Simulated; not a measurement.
# Cs2Ni2Br6, PBE: a self-consistent calculation at fixed positions

Program: an electronic-structure code (development build), plane waves with its own PAW datasets. The cell is a known structure type with other elements put in, at an estimated volume. It was generated, and needn't be a real material.

## Input

Lengths are in Å, energies in eV and positions fractional. Keys for the starting density, mixing and convergence are left out.

```yaml
crystal:
  lattice:
    - [7.433334, 0.0, 0.0]
    - [-3.716667, 6.437458, 0.0]
    - [0.0, 0.0, 6.161447]
  atoms:
    - { symbol: Cs, position: [0.3333, 0.6667, 0.75] }
    - { symbol: Cs, position: [0.6666, 0.3333, 0.25] }
    - { symbol: Ni, position: [0.0, 0.0, 0.0] }
    - { symbol: Ni, position: [0.0, 0.0, 0.5] }
    - { symbol: Br, position: [0.15346, 0.30692, 0.25] }
    - { symbol: Br, position: [0.84654, 0.15346, 0.75] }
    - { symbol: Br, position: [0.69308, 0.84654, 0.25] }
    - { symbol: Br, position: [0.84654, 0.69308, 0.75] }
    - { symbol: Br, position: [0.15346, 0.84654, 0.25] }
    - { symbol: Br, position: [0.30692, 0.15346, 0.75] }
kpoints:
  mp_grid: { grid: [3, 3, 3], shift: [0.0, 0.0, 0.5] }
magnetization:
  spin_polarized: false
scf:
  occupations: { method: fermi_dirac }
  lower_state_search: "off"
hamiltonian:
  pseudopotentials: { kind: paw }
  xc: pbe
basis:
  ecutwfc: 420
```

## Result

- Free energy: -39728.7960 eV per cell, -3972.8796 eV per atom (its zero depends on the PAW datasets)
- Energy extrapolated to zero smearing: -39728.5930 eV per cell
- Valence electrons: 96
- k-points at the start of the run: 8
- Spin: not polarised

Electrons near each atom are the smooth valence density's integral over a sphere (radii in Å: Cs 1.40, Ni 1.38, Br 1.40). The spheres may overlap, only waves up to 11 Å⁻¹ are summed, and the values aren't ionic charges.

| Atom | Electrons |
|---|---|
| Cs 1 | 6.67 |
| Cs 2 | 6.67 |
| Ni 3 | 17.46 |
| Ni 4 | 17.46 |
| Br 5 | 6.12 |
| Br 6 | 6.12 |
| Br 7 | 6.12 |
| Br 8 | 6.12 |
| Br 9 | 6.12 |
| Br 10 | 6.12 |

Long-wave Fourier components of the smooth valence density, as its integral over the cell times exp(-iG·r), in electrons:

| h k l | d, Å | Re | Im |
|---|---|---|---|
| 0 1 0 | 6.438 | 35.8 | 0.00 |
| 1 0 0 | 6.438 | 35.8 | 0.00 |
| 1 -1 0 | 6.438 | 35.8 | 0.00 |
| 0 1 1 | 4.451 | -2.41 | 0.00 |
| 0 1 -1 | 4.451 | 2.41 | 0.00 |
| 1 0 1 | 4.451 | 2.41 | 0.00 |
| 1 0 -1 | 4.451 | -2.41 | 0.00 |
| 1 -1 1 | 4.451 | -2.41 | 0.00 |
| 1 -1 -1 | 4.451 | 2.41 | 0.00 |
| 1 1 0 | 3.717 | 30.4 | 0.00 |
| 1 -2 0 | 3.717 | 30.4 | 0.00 |
| 2 -1 0 | 3.717 | 30.4 | 0.01 |
| 0 2 0 | 3.219 | 15.1 | 0.00 |
| 2 0 0 | 3.219 | 15.1 | 0.00 |

This state isn't known to be the ground state.
